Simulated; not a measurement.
# MgO, PBE: a self-consistent calculation at fixed positions

Program: an electronic-structure code (development build), plane waves with its own PAW datasets. The system is an isolated atom, molecule or cluster in a periodic box.

## Input

Lengths are in Å, energies in eV and positions fractional. Keys for the starting density, mixing and convergence are left out.

```yaml
crystal:
  lattice:
    - [12.54434, 0.0, 0.0]
    - [0.0, 12.54434, 0.0]
    - [0.0, 0.0, 12.54434]
  atoms:
    - { symbol: Mg, position: [0.5, 0.5, 0.353266511], spin: 1.0 }
    - { symbol: O, position: [0.5, 0.5, 0.646733489], spin: 1.0 }
kpoints:
  mp_grid: { grid: [1, 1, 1], shift: [0.0, 0.0, 0.0] }
magnetization:
  spin_polarized: true
scf:
  occupations: { method: fermi_dirac }
hamiltonian:
  pseudopotentials: { kind: paw }
  xc: pbe
basis:
  ecutwfc: 420
```

## Result

- Free energy: -2484.6860 eV per cell, -1242.3430 eV per atom (its zero depends on the PAW datasets)
- Energy extrapolated to zero smearing: -2484.6542 eV per cell
- Valence electrons: 16
- k-points at the start of the run: 1 (the crystal's symmetry wasn't imposed)
- Spin: collinear
- Total spin moment of the cell: about 2.0 μB

Electrons near each atom are the smooth valence density's integral over a sphere (radii in Å: Mg 1.40, O 0.95). The spheres may overlap, only waves up to 11 Å⁻¹ are summed, and the values aren't ionic charges. The spin moments are the program's own, from other spheres that don't overlap.

| Atom | Electrons | Spin moment, μB |
|---|---|---|
| Mg 1 | 8.63 | 0.19 |
| O 2 | 5.12 | 1.66 |

Long-wave Fourier components of the smooth valence density, as its integral over the cell times exp(-iG·r), in electrons:

| h k l | d, Å | Re | Im |
|---|---|---|---|
| 0 0 1 | 12.544 | -9.40 | -2.64 |
| 0 1 0 | 12.544 | -15.6 | 0.00 |
| 1 0 0 | 12.544 | -15.6 | 0.00 |
| 0 1 1 | 8.870 | 9.17 | 2.56 |
| 0 1 -1 | 8.870 | 9.17 | -2.56 |
| 1 0 1 | 8.870 | 9.17 | 2.56 |
| 1 0 -1 | 8.870 | 9.17 | -2.56 |
| 1 1 0 | 8.870 | 15.2 | 0.00 |
| 1 -1 0 | 8.870 | 15.2 | 0.00 |
| 1 1 1 | 7.242 | -8.93 | -2.53 |
| 1 1 -1 | 7.242 | -8.93 | 2.53 |
| 1 -1 1 | 7.242 | -8.97 | -2.48 |
| 1 -1 -1 | 7.242 | -8.97 | 2.48 |
| 0 0 2 | 6.272 | -3.92 | 2.90 |

This state isn't known to be the ground state.
